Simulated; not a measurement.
# BCH4, a composed functional: a self-consistent calculation at fixed positions

Program: an electronic-structure code (development build), plane waves with its own PAW datasets. The system is an isolated atom, molecule or cluster in a periodic box.

## Input

Lengths are in Å, energies in eV and positions fractional. Keys for the starting density, mixing and convergence are left out.

```yaml
crystal:
  lattice:
    - [11.767472, 0.0, 0.0]
    - [0.0, 9.460365, 0.0]
    - [0.0, 0.0, 11.087504]
  atoms:
    - { symbol: B, position: [0.448740277, 0.508457591, 0.53470587], spin: 0.0 }
    - { symbol: C, position: [0.562266477, 0.539511245, 0.460627618], spin: 1.0 }
    - { symbol: H, position: [0.451063842, 0.455127297, 0.62404528], spin: 0.0 }
    - { symbol: H, position: [0.363257288, 0.544872703, 0.493772919], spin: 0.0 }
    - { symbol: H, position: [0.636742712, 0.500069512, 0.510708185], spin: 0.0 }
    - { symbol: H, position: [0.562101448, 0.481953649, 0.37595472], spin: 0.0 }
kpoints:
  mp_grid: { grid: [1, 1, 1], shift: [0.0, 0.0, 0.0] }
magnetization:
  spin_polarized: true
scf:
  occupations: { method: fermi_dirac, width: 0.0106 }
hamiltonian:
  pseudopotentials: { kind: paw }
  xc: { exchange: pbe, correlation: lda }
basis:
  ecutwfc: 420
```

## Result

- Free energy: -480.4359 eV per cell, -80.0727 eV per atom (its zero depends on the PAW datasets)
- Energy extrapolated to zero smearing: -480.4359 eV per cell
- Valence electrons: 11
- k-points at the start of the run: 1
- Spin: collinear
- Total spin moment of the cell: about 1.0 μB

Electrons near each atom are the smooth valence density's integral over a sphere (radii in Å: B 1.15, C 1.06, H 0.66). The spheres may overlap, only waves up to 11 Å⁻¹ are summed, and the values aren't ionic charges. The spin moments are the program's own, from other spheres that don't overlap.

| Atom | Electrons | Spin moment, μB |
|---|---|---|
| B 1 | 3.38 | 0.01 |
| C 2 | 4.13 | 0.15 |
| H 3 | 0.87 | 0.01 |
| H 4 | 0.84 | 0.00 |
| H 5 | 0.87 | 0.01 |
| H 6 | 0.88 | -0.01 |

Long-wave Fourier components of the smooth valence density, as its integral over the cell times exp(-iG·r), in electrons:

| h k l | d, Å | Re | Im |
|---|---|---|---|
| 1 0 0 | 11.768 | -9.33 | 0.60 |
| 0 0 1 | 11.088 | -9.79 | -0.29 |
| 0 1 0 | 9.460 | -10.2 | 1.02 |
| 1 0 1 | 8.070 | 9.18 | -0.32 |
| 1 0 -1 | 8.070 | 7.36 | -0.79 |
| 1 1 0 | 7.373 | 8.48 | -1.39 |
| 1 -1 0 | 7.373 | 8.78 | 0.25 |
| 0 1 1 | 7.197 | 9.43 | -0.79 |
| 0 1 -1 | 7.197 | 8.70 | -1.32 |
| 1 1 1 | 6.139 | -8.71 | 1.16 |
| 1 1 -1 | 6.139 | -6.36 | 1.60 |
| 1 -1 1 | 6.139 | -8.28 | -0.54 |
| 1 -1 -1 | 6.139 | -7.25 | -0.12 |
| 2 0 0 | 5.884 | 5.44 | -1.06 |

This state isn't known to be the ground state.
